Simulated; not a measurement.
# Au4Sn5Zn2, PBE: a self-consistent calculation at fixed positions

Program: an electronic-structure code (development build), plane waves with its own PAW datasets. The cell is a known structure type with other elements put in, then strained and with its atoms displaced. It was generated, and needn't be a real material.

## Input

Lengths are in Å, energies in eV and positions fractional. Keys for the starting density, mixing and convergence are left out.

```yaml
crystal:
  lattice:
    - [0.067536, 4.35358, -0.036542]
    - [4.46159, 0.067536, -0.111886]
    - [2.58112, 2.313945, -12.224257]
  atoms:
    - { symbol: Au, position: [0.461527, 0.430938, 0.111085] }
    - { symbol: Sn, position: [0.125359, 0.119681, 0.694931] }
    - { symbol: Au, position: [0.543207, 0.564486, 0.925582] }
    - { symbol: Zn, position: [0.704175, 0.718279, 0.640637] }
    - { symbol: Zn, position: [0.999843, 0.009568, 0.00675] }
    - { symbol: Sn, position: [0.372404, 0.815225, 0.400134] }
    - { symbol: Sn, position: [0.778054, 0.275524, 0.427143] }
    - { symbol: Sn, position: [0.401906, 0.911434, 0.197928] }
    - { symbol: Sn, position: [0.895289, 0.371563, 0.200477] }
    - { symbol: Au, position: [0.042129, 0.634248, 0.802442] }
    - { symbol: Au, position: [0.602417, 0.078198, 0.809029] }
kpoints:
  mp_grid: { grid: [4, 4, 2], shift: [0.0, 0.5, 0.5] }
magnetization:
  spin_polarized: false
scf:
  occupations: { method: fermi_dirac }
  lower_state_search: "off"
hamiltonian:
  pseudopotentials: { kind: paw }
  xc: pbe
basis:
  ecutwfc: 420
```

## Result

- Free energy: -89346.9160 eV per cell, -8122.4469 eV per atom (its zero depends on the PAW datasets)
- Energy extrapolated to zero smearing: -89346.8432 eV per cell
- Valence electrons: 170
- k-points at the start of the run: 16
- Spin: not polarised

Electrons near each atom are the smooth valence density's integral over a sphere (radii in Å: Au 1.40, Sn 1.40, Zn 1.40). The spheres may overlap, only waves up to 11 Å⁻¹ are summed, and the values aren't ionic charges.

| Atom | Electrons |
|---|---|
| Au 1 | 18.72 |
| Sn 2 | 12.67 |
| Au 3 | 18.42 |
| Zn 4 | 11.01 |
| Zn 5 | 10.92 |
| Sn 6 | 12.37 |
| Sn 7 | 12.25 |
| Sn 8 | 12.76 |
| Sn 9 | 12.65 |
| Au 10 | 18.28 |
| Au 11 | 18.17 |

Long-wave Fourier components of the smooth valence density, as its integral over the cell times exp(-iG·r), in electrons:

| h k l | d, Å | Re | Im |
|---|---|---|---|
| 0 0 1 | 12.137 | 28.3 | 12.9 |
| 0 0 2 | 6.069 | -21.3 | 6.04 |
| 0 1 1 | 4.422 | -26.3 | 5.61 |
| 0 1 0 | 4.343 | -4.25 | 2.91 |
| 1 0 1 | 4.295 | -18.9 | 9.47 |
| 1 0 0 | 4.272 | -17.4 | 10.6 |
| 0 0 3 | 4.046 | -18.2 | -22.2 |
| 0 1 2 | 3.989 | -17.9 | 2.82 |
| 1 0 2 | 3.858 | -15.4 | 1.09 |
| 0 1 -1 | 3.822 | -0.89 | -8.71 |
| 1 0 -1 | 3.808 | -1.27 | -16.0 |
| 0 1 3 | 3.369 | -0.23 | -0.24 |
| 1 0 3 | 3.266 | 3.62 | -8.14 |
| 1 0 -2 | 3.215 | -2.55 | 8.08 |

This state isn't known to be the ground state.
